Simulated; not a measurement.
# YBaFe2O5P, PBE +U: a self-consistent calculation at fixed positions

Program: an electronic-structure code (development build), plane waves with its own PAW datasets. The cell is a crystal's, with a point defect. It was generated, and needn't be a real material.

## Input

Lengths are in Å, energies in eV and positions fractional. Keys for the starting density, mixing and convergence are left out.

```yaml
crystal:
  lattice:
    - [4.128703, -0.005663, -0.000355]
    - [-0.005642, 4.129679, 0.004294]
    - [-0.000683, 0.008296, 7.974662]
  atoms:
    - { symbol: "Y", position: [0.006095, 0.011736, 0.488911], spin: 0.0 }
    - { symbol: Ba, position: [0.012169, 0.997566, 0.997037], spin: 0.0 }
    - { symbol: Fe, position: [0.505595, 0.494372, 0.265023], spin: 4.0 }
    - { symbol: Fe, position: [0.477022, 0.512789, 0.758097], spin: -4.0 }
    - { symbol: O, position: [0.491745, 0.495739, 0.00737], spin: 0.0 }
    - { symbol: O, position: [0.471026, 0.030413, 0.301576], spin: 0.0 }
    - { symbol: O, position: [0.525777, 0.007698, 0.675988], spin: 0.0 }
    - { symbol: O, position: [0.996725, 0.468942, 0.321644], spin: 0.0 }
    - { symbol: O, position: [0.962731, 0.497822, 0.686483], spin: 0.0 }
    - { symbol: P, position: [0.482569, 0.254594, 0.536066], spin: 0.0 }
kpoints:
  mp_grid: { grid: [4, 4, 3], shift: [0.5, 0.5, 0.5] }
magnetization:
  spin_polarized: true
scf:
  occupations: { method: fermi_dirac, width: 0.026 }
hamiltonian:
  pseudopotentials: { kind: paw }
  xc: pbe
  hubbard:
    projectors: all-electron-ortho-atomic
    sites: [{ species: Fe, l: d, u_eff: 2.45 }]
    double_counting: amf
total_charge: 1
basis:
  ecutwfc: 420
```

## Result

- Free energy: -22364.3334 eV per cell, -2236.4333 eV per atom (its zero depends on the PAW datasets)
- Energy extrapolated to zero smearing: -22364.3307 eV per cell
- Valence electrons: 87
- k-points at the start of the run: 24
- Spin: collinear
- Total spin moment of the cell: about 1.0 μB

Electrons near each atom are the smooth valence density's integral over a sphere (radii in Å: Y 1.40, Ba 1.40, Fe 1.40, O 0.95, P 1.39). The spheres may overlap, only waves up to 11 Å⁻¹ are summed, and the values aren't ionic charges. The spin moments are the program's own, from other spheres that don't overlap.

| Atom | Electrons | Spin moment, μB |
|---|---|---|
| Y 1 | 9.20 | -0.09 |
| Ba 2 | 7.29 | 0.00 |
| Fe 3 | 15.61 | 2.70 |
| Fe 4 | 15.81 | -1.12 |
| O 5 | 5.58 | -0.02 |
| O 6 | 5.60 | -0.09 |
| O 7 | 5.88 | -0.05 |
| O 8 | 5.58 | 0.02 |
| O 9 | 5.54 | -0.09 |
| P 10 | 6.73 | -0.07 |

Long-wave Fourier components of the smooth valence density, as its integral over the cell times exp(-iG·r), in electrons:

| h k l | d, Å | Re | Im |
|---|---|---|---|
| 0 0 1 | 7.975 | -9.49 | 0.01 |
| 0 1 0 | 4.130 | -19.2 | -5.28 |
| 1 0 0 | 4.129 | -21.4 | -1.49 |
| 0 0 2 | 3.987 | -19.6 | 2.54 |
| 0 1 1 | 3.670 | -8.17 | 3.18 |
| 1 0 -1 | 3.667 | -3.93 | -0.44 |
| 1 0 1 | 3.666 | -4.49 | -1.13 |
| 0 1 -1 | 3.664 | -3.31 | 4.56 |
| 1 -1 0 | 2.924 | 18.1 | -1.27 |
| 1 1 0 | 2.916 | 17.6 | 0.87 |
| 0 1 2 | 2.871 | 25.4 | -4.08 |
| 1 0 -2 | 2.868 | 22.6 | -0.20 |
| 1 0 2 | 2.868 | 26.0 | -0.20 |
| 0 1 -2 | 2.865 | 24.9 | 1.91 |

This state isn't known to be the ground state.
